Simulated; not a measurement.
# PbGeLi2S4, PBE: a self-consistent calculation at fixed positions

Program: an electronic-structure code (development build), plane waves with its own PAW datasets. The cell is a crystal's, with a point defect. It was generated, and needn't be a real material.

## Input

Lengths are in Å, energies in eV and positions fractional. Keys for the starting density, mixing and convergence are left out.

```yaml
crystal:
  lattice:
    - [-3.216856, 3.279154, 3.879162]
    - [3.269027, -3.28189, 3.925311]
    - [3.188762, 3.253797, -3.881462]
  atoms:
    - { symbol: Pb, position: [0.999104, 0.978547, 0.007399] }
    - { symbol: Ge, position: [0.49805, 0.503737, 0.99753] }
    - { symbol: Li, position: [0.466704, 0.464168, 0.613809] }
    - { symbol: S, position: [0.543507, 0.138488, 0.016949] }
    - { symbol: S, position: [0.882662, 0.871958, 0.410089] }
    - { symbol: S, position: [0.125201, 0.539315, 0.995499] }
    - { symbol: S, position: [0.780012, 0.256193, 0.548417] }
    - { symbol: Li, position: [0.260595, 0.765166, 0.510654] }
kpoints:
  mp_grid: { grid: [4, 4, 4], shift: [0.0, 0.0, 0.0] }
magnetization:
  spin_polarized: false
scf:
  occupations: { method: fermi_dirac, width: 0.0136 }
  lower_state_search: "off"
hamiltonian:
  pseudopotentials: { kind: paw }
  xc: pbe
basis:
  ecutwfc: 420
```

## Result

- Free energy: -20219.4602 eV per cell, -2527.4325 eV per atom (its zero depends on the PAW datasets)
- Energy extrapolated to zero smearing: -20219.4597 eV per cell
- Valence electrons: 58
- k-points at the start of the run: 36
- Spin: not polarised

Electrons near each atom are the smooth valence density's integral over a sphere (radii in Å: Pb 1.40, Ge 1.40, Li 1.40, S 1.32). The spheres may overlap, only waves up to 11 Å⁻¹ are summed, and the values aren't ionic charges.

| Atom | Electrons |
|---|---|
| Pb 1 | 11.85 |
| Ge 2 | 13.14 |
| Li 3 | 2.97 |
| S 4 | 5.29 |
| S 5 | 5.32 |
| S 6 | 5.43 |
| S 7 | 5.26 |
| Li 8 | 2.78 |

Long-wave Fourier components of the smooth valence density, as its integral over the cell times exp(-iG·r), in electrons:

| h k l | d, Å | Re | Im |
|---|---|---|---|
| 0 1 -1 | 5.011 | -6.58 | 3.32 |
| 0 1 0 | 5.008 | -1.83 | -0.04 |
| 1 0 0 | 5.008 | -0.65 | 2.62 |
| 1 0 -1 | 4.942 | -5.08 | -2.73 |
| 1 -1 0 | 4.612 | 14.8 | -1.12 |
| 0 0 1 | 4.573 | 18.8 | 0.09 |
| 1 1 -1 | 3.902 | 7.81 | 2.76 |
| 1 -1 1 | 3.266 | 13.3 | -2.08 |
| 1 -1 -1 | 3.229 | 14.1 | 0.39 |
| 0 2 -1 | 2.994 | 21.0 | -6.08 |
| 1 1 0 | 2.982 | 20.5 | 7.98 |
| 2 0 -1 | 2.964 | 21.0 | -7.10 |
| 1 1 -2 | 2.955 | 19.8 | 8.93 |
| 1 -2 1 | 2.745 | -1.10 | -6.27 |

This state isn't known to be the ground state.
